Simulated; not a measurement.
# S8Rh4, r2SCAN: a self-consistent calculation at fixed positions

Program: an electronic-structure code (development build), plane waves with its own PAW datasets. The cell matches entry 1539204 of the Crystallography Open Database, at 0.976 times its volume per atom.

## Input

Lengths are in Å, energies in eV and positions fractional. Keys for the starting density, mixing and convergence are left out.

```yaml
crystal:
  lattice:
    - [5.54067636, 0.0, 0.0]
    - [0.0, 5.54067636, 0.0]
    - [0.0, 0.0, 5.54067636]
  atoms:
    - { symbol: S, position: [0.38, 0.38, 0.38] }
    - { symbol: S, position: [0.12, 0.62, 0.88] }
    - { symbol: S, position: [0.88, 0.12, 0.62] }
    - { symbol: S, position: [0.62, 0.88, 0.12] }
    - { symbol: S, position: [0.62, 0.62, 0.62] }
    - { symbol: S, position: [0.88, 0.38, 0.12] }
    - { symbol: S, position: [0.12, 0.88, 0.38] }
    - { symbol: S, position: [0.38, 0.12, 0.88] }
    - { symbol: Rh, position: [0.0, 0.0, 0.0] }
    - { symbol: Rh, position: [0.5, 0.0, 0.5] }
    - { symbol: Rh, position: [0.5, 0.5, 0.0] }
    - { symbol: Rh, position: [0.0, 0.5, 0.5] }
kpoints:
  mp_grid: { grid: [3, 3, 3], shift: [0.5, 0.5, 0.5] }
magnetization:
  spin_polarized: false
scf:
  occupations: { method: fermi_dirac }
  lower_state_search: "off"
hamiltonian:
  pseudopotentials: { kind: paw }
  xc: r2scan
basis:
  ecutwfc: 500
```

## Result

- Free energy: -32912.5283 eV per cell, -2742.7107 eV per atom (its zero depends on the PAW datasets)
- Energy extrapolated to zero smearing: -32912.3888 eV per cell
- Valence electrons: 116
- k-points at the start of the run: 4
- Spin: not polarised

Electrons near each atom are the smooth valence density's integral over a sphere (radii in Å: S 1.32, Rh 1.40). The spheres may overlap, only waves up to 11 Å⁻¹ are summed, and the values aren't ionic charges.

| Atom | Electrons |
|---|---|
| S 1 | 5.65 |
| S 2 | 5.65 |
| S 3 | 5.65 |
| S 4 | 5.65 |
| S 5 | 5.65 |
| S 6 | 5.65 |
| S 7 | 5.65 |
| S 8 | 5.65 |
| Rh 9 | 16.88 |
| Rh 10 | 16.88 |
| Rh 11 | 16.88 |
| Rh 12 | 16.88 |

Long-wave Fourier components of the smooth valence density, as its integral over the cell times exp(-iG·r), in electrons:

| h k l | d, Å | Re | Im |
|---|---|---|---|
| 1 1 1 | 3.199 | 36.3 | 0.00 |
| 1 1 -1 | 3.199 | 36.3 | 0.00 |
| 1 -1 1 | 3.199 | 36.3 | 0.00 |
| 1 -1 -1 | 3.199 | 36.3 | 0.00 |
| 0 0 2 | 2.770 | 40.9 | 0.00 |
| 0 2 0 | 2.770 | 40.9 | 0.00 |
| 2 0 0 | 2.770 | 40.9 | 0.00 |
| 0 2 1 | 2.478 | 9.35 | 0.00 |
| 0 2 -1 | 2.478 | -9.35 | 0.00 |
| 1 0 2 | 2.478 | 9.35 | 0.00 |
| 1 0 -2 | 2.478 | -9.35 | 0.00 |
| 2 1 0 | 2.478 | 9.35 | 0.00 |
| 2 -1 0 | 2.478 | -9.35 | 0.00 |
| 1 1 2 | 2.262 | -5.27 | 0.00 |

This state isn't known to be the ground state.
